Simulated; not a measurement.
# Mo2Ta2N2, a composed functional: a self-consistent calculation at fixed positions

Program: an electronic-structure code (development build), plane waves with its own PAW datasets. The cell is strained, with displaced atoms. It was generated, and needn't be a real material.

## Input

Lengths are in Å, energies in eV and positions fractional. Keys for the starting density, mixing and convergence are left out.

```yaml
crystal:
  lattice:
    - [3.107882, 0.0213, 0.009172]
    - [0.0213, 3.073783, -0.008211]
    - [0.02322, -0.020788, 7.70725]
  atoms:
    - { symbol: Mo, position: [0.986253, 0.495452, 0.893105], spin: 2.0 }
    - { symbol: Mo, position: [0.507808, 0.989189, 0.09604], spin: 2.0 }
    - { symbol: Ta, position: [0.991626, 0.480524, 0.344161], spin: 0.0 }
    - { symbol: Ta, position: [0.508536, 0.975196, 0.664295], spin: 0.0 }
    - { symbol: "N", position: [0.968611, 0.498001, 0.613307], spin: 0.0 }
    - { symbol: "N", position: [0.505244, 0.992442, 0.381884], spin: 0.0 }
kpoints:
  mp_grid: { grid: [4, 4, 1], shift: [0, 0, 0] }
magnetization:
  spin_polarized: true
scf:
  occupations: { method: fermi_dirac }
hamiltonian:
  pseudopotentials: { kind: paw }
  xc:
    exchange: pbe
    correlation: pbe
    exx: { coeff: 0.28, omega: 0.213 }
basis:
  ecutwfc: 420
```

## Result

The hybrid ran on the mesh above. Its free energy and density were then corrected to a 6×6×3 mesh, by adding the change that a PBE run showed between the two meshes.

- Free energy: -30554.4455 eV per cell, -5092.4076 eV per atom (its zero depends on the PAW datasets)
- Valence electrons: 64
- k-points at the start of the run: 10
- Spin: collinear
- Total spin moment of the cell: about 0.1 μB

Electrons near each atom are the smooth valence density's integral over a sphere (radii in Å: Mo 1.40, Ta 1.40, N 1.02). The spheres may overlap, only waves up to 11 Å⁻¹ are summed, and the values aren't ionic charges. The spin moments are the program's own, from other spheres that don't overlap.

| Atom | Electrons | Spin moment, μB |
|---|---|---|
| Mo 1 | 13.03 | 0.00 |
| Mo 2 | 12.90 | 0.01 |
| Ta 3 | 11.53 | 0.01 |
| Ta 4 | 11.56 | 0.00 |
| N 5 | 5.20 | 0.00 |
| N 6 | 5.15 | 0.00 |

Long-wave Fourier components of the smooth valence density, as its integral over the cell times exp(-iG·r), in electrons:

| h k l | d, Å | Re | Im |
|---|---|---|---|
| 0 0 1 | 7.707 | 1.09 | 0.92 |
| 0 0 2 | 3.853 | -0.59 | 0.81 |
| 1 0 0 | 3.108 | -0.09 | 2.66 |
| 0 1 0 | 3.074 | -0.06 | 0.67 |
| 1 0 1 | 2.888 | -1.17 | 2.39 |
| 1 0 -1 | 2.876 | -0.03 | -2.66 |
| 0 1 -1 | 2.860 | 1.57 | 2.76 |
| 0 1 1 | 2.850 | -0.30 | -2.57 |
| 0 0 3 | 2.569 | 9.33 | -1.14 |
| 1 0 2 | 2.426 | 0.09 | 14.6 |
| 1 0 -2 | 2.412 | -0.37 | -14.3 |
| 0 1 -2 | 2.409 | -1.45 | 14.2 |
| 0 1 2 | 2.397 | 1.70 | -14.1 |
| 1 1 0 | 2.200 | -23.1 | -2.36 |

This state isn't known to be the ground state.
